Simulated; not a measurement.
# C4O8, r2SCAN: a self-consistent calculation at fixed positions

Program: an electronic-structure code (development build), plane waves with its own PAW datasets. The cell is strained, with displaced atoms. It was generated, and needn't be a real material.

## Input

Lengths are in Å, energies in eV and positions fractional. Keys for the starting density, mixing and convergence are left out.

```yaml
crystal:
  lattice:
    - [5.67757294, 0.00873899, -0.007589]
    - [0.00873899, 5.68143599, 0.00936738]
    - [-0.007589, 0.00936738, 5.68000067]
  atoms:
    - { symbol: C, position: [0.00256713, 0.0065641, 0.00169248] }
    - { symbol: C, position: [0.49358855, 0.99724469, 0.50260928] }
    - { symbol: C, position: [0.49856215, 0.4998425, 0.99841277] }
    - { symbol: C, position: [0.99620214, 0.50108632, 0.50118148] }
    - { symbol: O, position: [0.11111401, 0.10850474, 0.11107848] }
    - { symbol: O, position: [0.39560492, 0.88943896, 0.61053757] }
    - { symbol: O, position: [0.61194132, 0.38990719, 0.89063715] }
    - { symbol: O, position: [0.89404286, 0.60154663, 0.39001475] }
    - { symbol: O, position: [0.89375473, 0.88988449, 0.8886963] }
    - { symbol: O, position: [0.60750138, 0.10970381, 0.38986219] }
    - { symbol: O, position: [0.38879025, 0.60704066, 0.10622366] }
    - { symbol: O, position: [0.10051546, 0.38967412, 0.60677905] }
kpoints:
  mp_grid: { grid: [3, 3, 3], shift: [0.5, 0.5, 0.5] }
magnetization:
  spin_polarized: false
scf:
  occupations: { method: gaussian, width: 0.0757 }
  lower_state_search: "off"
hamiltonian:
  pseudopotentials: { kind: paw }
  xc: r2scan
basis:
  ecutwfc: 500
```

## Result

- Free energy: -5545.4309 eV per cell, -462.1192 eV per atom (its zero depends on the PAW datasets)
- Energy extrapolated to zero smearing: -5545.4309 eV per cell
- Valence electrons: 64
- k-points at the start of the run: 14
- Spin: not polarised

Electrons near each atom are the smooth valence density's integral over a sphere (radii in Å: C 1.06, O 0.95). The spheres may overlap, only waves up to 11 Å⁻¹ are summed, and the values aren't ionic charges.

| Atom | Electrons |
|---|---|
| C 1 | 6.94 |
| C 2 | 7.06 |
| C 3 | 6.99 |
| C 4 | 7.46 |
| O 5 | 6.28 |
| O 6 | 6.33 |
| O 7 | 6.21 |
| O 8 | 6.35 |
| O 9 | 6.16 |
| O 10 | 6.16 |
| O 11 | 6.25 |
| O 12 | 6.30 |

Long-wave Fourier components of the smooth valence density, as its integral over the cell times exp(-iG·r), in electrons:

| h k l | d, Å | Re | Im |
|---|---|---|---|
| 0 1 0 | 5.681 | -0.23 | -0.34 |
| 0 0 1 | 5.680 | -0.02 | 0.09 |
| 1 0 0 | 5.678 | 0.26 | 0.05 |
| 0 1 1 | 4.024 | -0.24 | 0.17 |
| 1 1 0 | 4.022 | -0.15 | -0.63 |
| 1 0 -1 | 4.021 | 0.16 | -0.21 |
| 0 1 -1 | 4.010 | 0.39 | -0.01 |
| 1 0 1 | 4.010 | -0.52 | -0.35 |
| 1 -1 0 | 4.010 | -0.70 | -0.12 |
| 1 1 1 | 3.283 | 26.5 | 0.55 |
| 1 -1 -1 | 3.282 | 26.5 | -0.07 |
| 1 1 -1 | 3.282 | 26.2 | 0.25 |
| 1 -1 1 | 3.269 | 26.2 | -0.13 |
| 0 2 0 | 2.841 | 14.8 | 0.08 |

This state isn't known to be the ground state.
